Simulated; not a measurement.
# Te12Ag6Sb6, r2SCAN: a self-consistent calculation at fixed positions

Program: an electronic-structure code (development build), plane waves with its own PAW datasets. The cell is a slab in vacuum. It was generated, and needn't be a real material.

## Input

Lengths are in Å, energies in eV and positions fractional. Keys for the starting density, mixing and convergence are left out.

```yaml
crystal:
  lattice:
    - [4.284521, 0.0, 0.0]
    - [-1.961985, -3.787715, 0.0]
    - [0.0, 0.0, 54.0194]
  atoms:
    - { symbol: Te, position: [0.87058, 0.938936, 0.079197] }
    - { symbol: Te, position: [0.318117, 0.632319, 0.207385] }
    - { symbol: Te, position: [0.394694, 0.224322, 0.336333] }
    - { symbol: Te, position: [0.665122, 0.674513, 0.466581] }
    - { symbol: Te, position: [0.02448, 0.287851, 0.597445] }
    - { symbol: Te, position: [0.159601, 0.822951, 0.721893] }
    - { symbol: Te, position: [0.217437, 0.696583, 0.017386] }
    - { symbol: Te, position: [0.444373, 0.19183, 0.137278] }
    - { symbol: Te, position: [0.743153, 0.925102, 0.273518] }
    - { symbol: Te, position: [0.101269, 0.52662, 0.407532] }
    - { symbol: Te, position: [0.353312, 0.111032, 0.530721] }
    - { symbol: Te, position: [0.534118, 0.710796, 0.655002] }
    - { symbol: Ag, position: [0.51884, 0.340848, 0.053529] }
    - { symbol: Ag, position: [0.928192, 0.940746, 0.181663] }
    - { symbol: Ag, position: [0.269532, 0.708892, 0.310721] }
    - { symbol: Ag, position: [0.31135, 0.134459, 0.43768] }
    - { symbol: Ag, position: [0.572736, 0.752078, 0.557755] }
    - { symbol: Ag, position: [0.845217, 0.272571, 0.695046] }
    - { symbol: Sb, position: [0.097362, 0.48809, 0.116332] }
    - { symbol: Sb, position: [0.448858, 0.25576, 0.236988] }
    - { symbol: Sb, position: [0.765242, 0.72525, 0.370295] }
    - { symbol: Sb, position: [0.08648, 0.42226, 0.501952] }
    - { symbol: Sb, position: [0.308879, 0.151287, 0.631969] }
    - { symbol: Sb, position: [0.66514, 0.686428, 0.756987] }
kpoints:
  mp_grid: { grid: [5, 5, 1], shift: [0.5, 0.0, 0.0] }
magnetization:
  spin_polarized: false
scf:
  occupations: { method: gaussian, width: 0.1029 }
  lower_state_search: "off"
hamiltonian:
  pseudopotentials: { kind: paw }
  xc: r2scan
basis:
  ecutwfc: 500
```

## Result

- Free energy: -168547.7877 eV per cell, -7022.8245 eV per atom (its zero depends on the PAW datasets)
- Energy extrapolated to zero smearing: -168547.7466 eV per cell
- Valence electrons: 396
- k-points at the start of the run: 13
- Spin: not polarised

Electrons near each atom are the smooth valence density's integral over a sphere (radii in Å: Te 1.40, Ag 1.40, Sb 1.40). The spheres may overlap, only waves up to 11 Å⁻¹ are summed, and the values aren't ionic charges.

| Atom | Electrons |
|---|---|
| Te 1 | 14.11 |
| Te 2 | 14.31 |
| Te 3 | 14.27 |
| Te 4 | 14.14 |
| Te 5 | 14.25 |
| Te 6 | 14.14 |
| Te 7 | 13.86 |
| Te 8 | 14.26 |
| Te 9 | 14.05 |
| Te 10 | 14.11 |
| Te 11 | 14.27 |
| Te 12 | 14.29 |
| Ag 13 | 17.95 |
| Ag 14 | 17.98 |
| Ag 15 | 18.17 |
| Ag 16 | 18.08 |
| Ag 17 | 18.01 |
| Ag 18 | 18.02 |
| Sb 19 | 13.14 |
| Sb 20 | 13.08 |
| Sb 21 | 12.97 |
| Sb 22 | 13.02 |
| Sb 23 | 13.39 |
| Sb 24 | 12.93 |

Long-wave Fourier components of the smooth valence density, as its integral over the cell times exp(-iG·r), in electrons:

| h k l | d, Å | Re | Im |
|---|---|---|---|
| 0 0 1 | 54.019 | -80.8 | -70.7 |
| 0 0 2 | 27.010 | -7.80 | -82.5 |
| 0 0 3 | 18.006 | 21.6 | -41.2 |
| 0 0 4 | 13.505 | 11.7 | -1.85 |
| 0 0 5 | 10.804 | -19.6 | -8.59 |
| 0 0 6 | 9.003 | -5.80 | -27.8 |
| 0 0 7 | 7.717 | 4.88 | -25.7 |
| 0 0 8 | 6.752 | -19.5 | -2.26 |
| 0 0 9 | 6.002 | 12.6 | 19.0 |
| 0 0 10 | 5.402 | -11.2 | -30.3 |
| 0 0 11 | 4.911 | 2.36 | -3.65 |
| 0 0 12 | 4.502 | -18.0 | -2.68 |
| 0 0 13 | 4.155 | -0.47 | 0.79 |
| 0 0 14 | 3.858 | 4.47 | 23.0 |

This state isn't known to be the ground state.
